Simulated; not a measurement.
# Br2O2Sc2, r2SCAN with spin-orbit coupling: a self-consistent calculation at fixed positions

Program: an electronic-structure code (development build), plane waves with its own PAW datasets. The cell is strained, with displaced atoms. It was generated, and needn't be a real material.

## Input

Lengths are in Å, energies in eV and positions fractional. Keys for the starting density, mixing and convergence are left out.

```yaml
crystal:
  lattice:
    - [3.608021, -0.010569, -0.082849]
    - [-0.011771, 3.910366, -0.021897]
    - [-0.203011, -0.048176, 9.004525]
  atoms:
    - { symbol: Br, position: [0.257729, 0.238646, 0.179354] }
    - { symbol: Br, position: [0.809303, 0.751757, 0.839306] }
    - { symbol: O, position: [0.738053, 0.759313, 0.490761] }
    - { symbol: O, position: [0.250893, 0.254246, 0.528835] }
    - { symbol: Sc, position: [0.765629, 0.288474, 0.417403] }
    - { symbol: Sc, position: [0.217194, 0.741921, 0.587433] }
kpoints:
  mp_grid: { grid: [5, 5, 2], shift: [0.5, 0.5, 0.0] }
magnetization:
  noncollinear: true
  spin_orbit: true
scf:
  occupations: { method: fermi_dirac }
hamiltonian:
  pseudopotentials: { kind: paw_fr }
  xc: r2scan
basis:
  ecutwfc: 500
```

## Result

- Free energy: -11007.7344 eV per cell, -1834.6224 eV per atom (its zero depends on the PAW datasets)
- Energy extrapolated to zero smearing: -11007.7343 eV per cell
- Valence electrons: 48
- k-points at the start of the run: 26
- Spin: spinor wavefunctions, with every site's spin moment under 0.01 μB

Electrons near each atom are the smooth valence density's integral over a sphere (radii in Å: Br 1.40, O 0.95, Sc 1.40). The spheres may overlap, only waves up to 11 Å⁻¹ are summed, and the values aren't ionic charges.

| Atom | Electrons |
|---|---|
| Br 1 | 6.08 |
| Br 2 | 6.07 |
| O 3 | 5.88 |
| O 4 | 5.86 |
| Sc 5 | 10.02 |
| Sc 6 | 10.20 |

Long-wave Fourier components of the smooth valence density, as the integral over the cell of the density times exp(-iG·r), in electrons:

| h k l | d, Å | Re | Im |
|---|---|---|---|
| 0 0 1 | 8.997 | -22.6 | 0.66 |
| 0 0 2 | 4.498 | 13.0 | -0.88 |
| 0 1 0 | 3.910 | -1.70 | 0.21 |
| 1 0 0 | 3.605 | 2.99 | -0.17 |
| 0 1 -1 | 3.601 | 14.5 | -0.12 |
| 0 1 1 | 3.572 | -10.8 | 0.67 |
| 1 0 -1 | 3.400 | -2.80 | -1.71 |
| 1 0 1 | 3.295 | 1.28 | 1.64 |
| 0 0 3 | 2.999 | -13.8 | 2.59 |
| 0 1 -2 | 2.968 | -5.03 | 1.61 |
| 0 1 2 | 2.935 | 3.17 | -0.46 |
| 1 0 -2 | 2.878 | 16.9 | 0.90 |
| 1 0 2 | 2.753 | -15.7 | 1.37 |
| 1 -1 0 | 2.659 | 1.48 | -2.09 |

This state isn't known to be the ground state.
